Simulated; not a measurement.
# RbZn4P3, PBE: a self-consistent calculation at fixed positions

Program: an electronic-structure code (development build), plane waves with its own PAW datasets. The cell is strained, with displaced atoms. It was generated, and needn't be a real material.

## Input

Lengths are in Å, energies in eV and positions fractional. Keys for the starting density, mixing and convergence are left out.

```yaml
crystal:
  lattice:
    - [4.138496, -0.057395, 0.030573]
    - [-0.057395, 4.075598, -0.001019]
    - [0.075835, -0.002529, 9.887655]
  atoms:
    - { symbol: Rb, position: [0.989842, 0.938593, 0.506846] }
    - { symbol: Zn, position: [0.994385, 0.484968, 0.137824] }
    - { symbol: Zn, position: [0.501971, 0.934581, 0.169048] }
    - { symbol: Zn, position: [0.005749, 0.525179, 0.836919] }
    - { symbol: Zn, position: [0.498883, 0.000132, 0.810779] }
    - { symbol: P, position: [0.457509, 0.516217, 0.301086] }
    - { symbol: P, position: [0.504083, 0.522104, 0.727176] }
    - { symbol: P, position: [0.007054, 0.025979, 0.006754] }
kpoints:
  mp_grid: { grid: [4, 5, 2], shift: [0.0, 0.5, 0.0] }
magnetization:
  spin_polarized: false
scf:
  occupations: { method: gaussian, width: 0.0741 }
  lower_state_search: "off"
hamiltonian:
  pseudopotentials: { kind: paw }
  xc: pbe
basis:
  ecutwfc: 420
```

## Result

- Free energy: -18811.6874 eV per cell, -2351.4609 eV per atom (its zero depends on the PAW datasets)
- Energy extrapolated to zero smearing: -18811.6874 eV per cell
- Valence electrons: 72
- k-points at the start of the run: 22
- Spin: not polarised

Electrons near each atom are the smooth valence density's integral over a sphere (radii in Å: Rb 1.40, Zn 1.40, P 1.39). The spheres may overlap, only waves up to 11 Å⁻¹ are summed, and the values aren't ionic charges.

| Atom | Electrons |
|---|---|
| Rb 1 | 7.46 |
| Zn 2 | 11.35 |
| Zn 3 | 11.41 |
| Zn 4 | 11.38 |
| Zn 5 | 11.54 |
| P 6 | 4.56 |
| P 7 | 4.88 |
| P 8 | 4.62 |

Long-wave Fourier components of the smooth valence density, as its integral over the cell times exp(-iG·r), in electrons:

| h k l | d, Å | Re | Im |
|---|---|---|---|
| 0 0 1 | 9.887 | 17.6 | 1.95 |
| 0 0 2 | 4.943 | -15.5 | -2.35 |
| 1 0 0 | 4.137 | 2.62 | -0.47 |
| 0 1 0 | 4.074 | 1.48 | 6.87 |
| 1 0 1 | 3.837 | 1.44 | 0.09 |
| 1 0 -1 | 3.796 | 1.60 | -0.44 |
| 0 1 -1 | 3.767 | -5.30 | -0.97 |
| 0 1 1 | 3.767 | -3.05 | -0.22 |
| 0 0 3 | 3.296 | -32.9 | -7.57 |
| 1 0 2 | 3.196 | 16.6 | 0.05 |
| 1 0 -2 | 3.149 | 14.2 | 1.24 |
| 0 1 -2 | 3.144 | 3.49 | -0.49 |
| 0 1 2 | 3.144 | 5.47 | -2.41 |
| 1 -1 0 | 2.944 | -23.4 | 2.65 |

This state isn't known to be the ground state.
